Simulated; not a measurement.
# Cd2Br4, a composed functional: a self-consistent calculation at fixed positions

Program: an electronic-structure code (development build), plane waves with its own PAW datasets. The cell is strained, with displaced atoms. It was generated, and needn't be a real material.

## Input

Lengths are in Å, energies in eV and positions fractional. Keys for the starting density, mixing and convergence are left out.

```yaml
crystal:
  lattice:
    - [5.948396, 3.28393, -0.072905]
    - [-2.077046, 3.447171, 0.04527]
    - [1.889704, 1.123257, 6.163973]
  atoms:
    - { symbol: Cd, position: [0.003003, 0.00599, 2.0e-05] }
    - { symbol: Cd, position: [0.501568, 0.489579, 0.995378] }
    - { symbol: Br, position: [0.253852, 0.506718, 0.747595] }
    - { symbol: Br, position: [0.749056, 0.997256, 0.753461] }
    - { symbol: Br, position: [0.25669, 0.990417, 0.25351] }
    - { symbol: Br, position: [0.750301, 0.488743, 0.247349] }
kpoints:
  mp_grid: { grid: [3, 5, 3], shift: [0.0, 0.5, 0.5] }
magnetization:
  spin_polarized: false
scf:
  occupations: { method: fermi_dirac }
  lower_state_search: "off"
hamiltonian:
  pseudopotentials: { kind: paw }
  xc: { exchange: { b88: 0.62, pbe: 0.38 }, correlation: pbe }
basis:
  ecutwfc: 420
```

## Result

- Free energy: -27699.1127 eV per cell, -4616.5188 eV per atom (its zero depends on the PAW datasets)
- Energy extrapolated to zero smearing: -27699.1127 eV per cell
- Valence electrons: 68
- k-points at the start of the run: 23
- Spin: not polarised

Electrons near each atom are the smooth valence density's integral over a sphere (radii in Å: Cd 1.40, Br 1.40). The spheres may overlap, only waves up to 11 Å⁻¹ are summed, and the values aren't ionic charges.

| Atom | Electrons |
|---|---|
| Cd 1 | 18.60 |
| Cd 2 | 18.63 |
| Br 3 | 6.09 |
| Br 4 | 6.10 |
| Br 5 | 6.09 |
| Br 6 | 6.09 |

Long-wave Fourier components of the smooth valence density, as its integral over the cell times exp(-iG·r), in electrons:

| h k l | d, Å | Re | Im |
|---|---|---|---|
| 1 0 0 | 6.419 | -0.41 | -0.15 |
| 0 0 1 | 6.186 | 35.7 | 0.50 |
| 1 0 1 | 5.425 | 0.00 | -0.20 |
| 0 1 0 | 4.021 | 0.03 | -1.41 |
| 1 0 -1 | 3.868 | 0.00 | 0.58 |
| 1 -1 0 | 3.476 | 28.6 | -0.80 |
| 0 1 1 | 3.406 | -0.20 | -1.92 |
| 1 1 0 | 3.343 | 29.0 | -0.01 |
| 0 1 -1 | 3.338 | 0.23 | -1.06 |
| 2 0 1 | 3.327 | 28.7 | -0.42 |
| 1 -1 1 | 3.257 | 15.0 | 0.21 |
| 1 0 2 | 3.228 | 0.25 | -0.94 |
| 2 0 0 | 3.209 | 15.1 | -0.40 |
| 1 1 1 | 3.204 | 15.1 | 0.29 |

This state isn't known to be the ground state.
